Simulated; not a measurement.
# Au12Se8Rb4, a composed functional: a self-consistent calculation at fixed positions

Program: an electronic-structure code (development build), plane waves with its own PAW datasets. The cell is a crystal's, with a point defect. It was generated, and needn't be a real material. It carries a charge of -1 e.

## Input

Lengths are in Å, energies in eV and positions fractional. Keys for the starting density, mixing and convergence are left out.

```yaml
crystal:
  lattice:
    - [9.087098, 5.206362, 5.161755]
    - [-3.092142, 5.256002, 5.222213]
    - [3.040468, -5.320173, 5.257004]
  atoms:
    - { symbol: Au, position: [0.249832, 0.742229, 0.007926] }
    - { symbol: Au, position: [0.238906, 0.238242, 0.4929] }
    - { symbol: Se, position: [0.751724, 0.258111, 0.002271] }
    - { symbol: Au, position: [0.75614, 0.767712, 0.50059] }
    - { symbol: Au, position: [0.007724, 0.728419, 0.25249] }
    - { symbol: Au, position: [0.01072, 0.255029, 0.756023] }
    - { symbol: Au, position: [0.511503, 0.24086, 0.246883] }
    - { symbol: Au, position: [0.50145, 0.747298, 0.747093] }
    - { symbol: Au, position: [0.257396, 0.509443, 0.243792] }
    - { symbol: Au, position: [0.249338, 0.005832, 0.746362] }
    - { symbol: Au, position: [0.743295, 0.018382, 0.255694] }
    - { symbol: Au, position: [0.761358, 0.511692, 0.747843] }
    - { symbol: Rb, position: [0.988231, 0.25009, 0.256476] }
    - { symbol: Rb, position: [0.99041, 0.757587, 0.751788] }
    - { symbol: Rb, position: [0.508254, 0.753156, 0.257664] }
    - { symbol: Rb, position: [0.500987, 0.248701, 0.749214] }
    - { symbol: Se, position: [0.331244, 0.490976, 0.491492] }
    - { symbol: Se, position: [0.341712, 0.994498, 0.99082] }
    - { symbol: Se, position: [0.836035, 0.000967, 0.480605] }
    - { symbol: Se, position: [0.834902, 0.498817, 0.999367] }
    - { symbol: Se, position: [0.169754, 0.506579, 0.007006] }
    - { symbol: Se, position: [0.16325, 0.012572, 0.496875] }
    - { symbol: Au, position: [0.667763, 0.997501, 0.996397] }
    - { symbol: Se, position: [0.662297, 0.510075, 0.498807] }
kpoints:
  mp_grid: { grid: [2, 3, 3], shift: [0.5, 0.5, 0.0] }
magnetization:
  spin_polarized: false
scf:
  occupations: { method: methfessel_paxton, width: 0.0461 }
  lower_state_search: "off"
hamiltonian:
  pseudopotentials: { kind: paw }
  xc: { exchange: r2scan, correlation: pbesol }
total_charge: -1
basis:
  ecutwfc: 500
```

## Result

- Free energy: -215137.5248 eV per cell, -8964.0635 eV per atom (its zero depends on the PAW datasets)
- Energy extrapolated to zero smearing: -215137.5242 eV per cell
- Valence electrons: 393
- k-points at the start of the run: 9
- Spin: not polarised

Electrons near each atom are the smooth valence density's integral over a sphere (radii in Å: Au 1.40, Se 1.40, Rb 1.40). The spheres may overlap, only waves up to 11 Å⁻¹ are summed, and the values aren't ionic charges.

| Atom | Electrons |
|---|---|
| Au 1 | 17.96 |
| Au 2 | 18.06 |
| Se 3 | 15.11 |
| Au 4 | 17.94 |
| Au 5 | 17.96 |
| Au 6 | 17.94 |
| Au 7 | 17.97 |
| Au 8 | 17.94 |
| Au 9 | 17.97 |
| Au 10 | 17.88 |
| Au 11 | 18.00 |
| Au 12 | 17.87 |
| Rb 13 | 7.46 |
| Rb 14 | 7.47 |
| Rb 15 | 7.47 |
| Rb 16 | 7.47 |
| Se 17 | 15.23 |
| Se 18 | 15.20 |
| Se 19 | 15.39 |
| Se 20 | 15.25 |
| Se 21 | 15.44 |
| Se 22 | 15.46 |
| Au 23 | 18.06 |
| Se 24 | 15.18 |

Long-wave Fourier components of the smooth valence density, as the integral over the cell of the density times exp(-iG·r), in electrons:

| h k l | d, Å | Re | Im |
|---|---|---|---|
| 1 0 0 | 10.510 | 0.04 | 0.65 |
| 0 0 1 | 7.481 | -0.73 | -4.16 |
| 0 1 0 | 7.456 | 2.55 | 2.10 |
| 1 0 1 | 7.438 | -2.51 | 0.33 |
| 1 1 0 | 7.389 | -7.82 | 2.63 |
| 0 1 -1 | 6.113 | -1.49 | 1.90 |
| 1 -1 1 | 5.293 | -93.6 | 10.0 |
| 1 0 -1 | 5.288 | -3.91 | -1.89 |
| 1 -1 0 | 5.288 | -3.01 | 5.32 |
| 1 1 -1 | 5.275 | -97.4 | 11.9 |
| 2 0 0 | 5.255 | -90.4 | -5.07 |
| 2 0 1 | 5.242 | -2.43 | 4.14 |
| 1 1 1 | 5.239 | 111 | -4.52 |
| 2 1 0 | 5.217 | -6.80 | -7.91 |

This state isn't known to be the ground state.
